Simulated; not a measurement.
# MgCl2, a composed functional: a self-consistent calculation at fixed positions

Program: an electronic-structure code (development build), plane waves with its own PAW datasets. The cell is a known structure type with other elements put in, at an estimated volume. It was generated, and needn't be a real material.

## Input

Lengths are in Å, energies in eV and positions fractional. Keys for the starting density, mixing and convergence are left out.

```yaml
crystal:
  lattice:
    - [3.666845, 0.0, 0.0]
    - [-1.833423, 3.175584, 0.0]
    - [0.0, 0.0, 6.02479]
  atoms:
    - { symbol: Mg, position: [0.0, 0.0, 0.0] }
    - { symbol: Cl, position: [0.33333, 0.66667, 0.25] }
    - { symbol: Cl, position: [0.66667, 0.33333, 0.75] }
kpoints:
  mp_grid: { grid: [4, 4, 2], shift: [0, 0, 0] }
magnetization:
  spin_polarized: false
scf:
  occupations: { method: cold, width: 0.0598 }
hamiltonian:
  pseudopotentials: { kind: paw }
  xc:
    exchange: pbe
    correlation: pbe
    exx: { coeff: 0.122, omega: 0.216 }
basis:
  ecutwfc: 420
```

## Result

The hybrid ran on the mesh above. Its free energy and density were then corrected to a 6×6×3 mesh, by adding the change that a PBE run showed between the two meshes.

- Free energy: -4089.1286 eV per cell, -1363.0429 eV per atom (its zero depends on the PAW datasets)
- Valence electrons: 24
- k-points at the start of the run: 8
- Spin: not polarised

Electrons near each atom are the smooth valence density's integral over a sphere (radii in Å: Mg 1.40, Cl 1.28). The spheres may overlap, only waves up to 11 Å⁻¹ are summed, and the values aren't ionic charges.

| Atom | Electrons |
|---|---|
| Mg 1 | 8.83 |
| Cl 2 | 6.24 |
| Cl 3 | 6.24 |

Long-wave Fourier components of the smooth valence density, as its integral over the cell times exp(-iG·r), in electrons:

| h k l | d, Å | Re | Im |
|---|---|---|---|
| 0 0 1 | 6.025 | 8.74 | 0.00 |
| 1 -1 0 | 3.176 | 3.37 | 0.00 |
| 0 1 0 | 3.176 | 3.37 | 0.00 |
| 1 0 0 | 3.176 | 3.37 | 0.00 |
| 0 1 1 | 2.809 | 12.3 | 0.00 |
| 0 1 -1 | 2.809 | 1.27 | 0.00 |
| 1 0 1 | 2.809 | 1.27 | 0.00 |
| 1 0 -1 | 2.809 | 12.3 | 0.00 |
| 1 -1 1 | 2.809 | 12.3 | 0.00 |
| 1 -1 -1 | 2.809 | 1.27 | 0.00 |
| 1 -1 2 | 2.186 | 8.03 | 0.00 |
| 1 -1 -2 | 2.186 | 7.78 | 0.00 |
| 0 1 2 | 2.186 | 8.03 | 0.00 |
| 0 1 -2 | 2.186 | 7.78 | 0.00 |

This state isn't known to be the ground state.
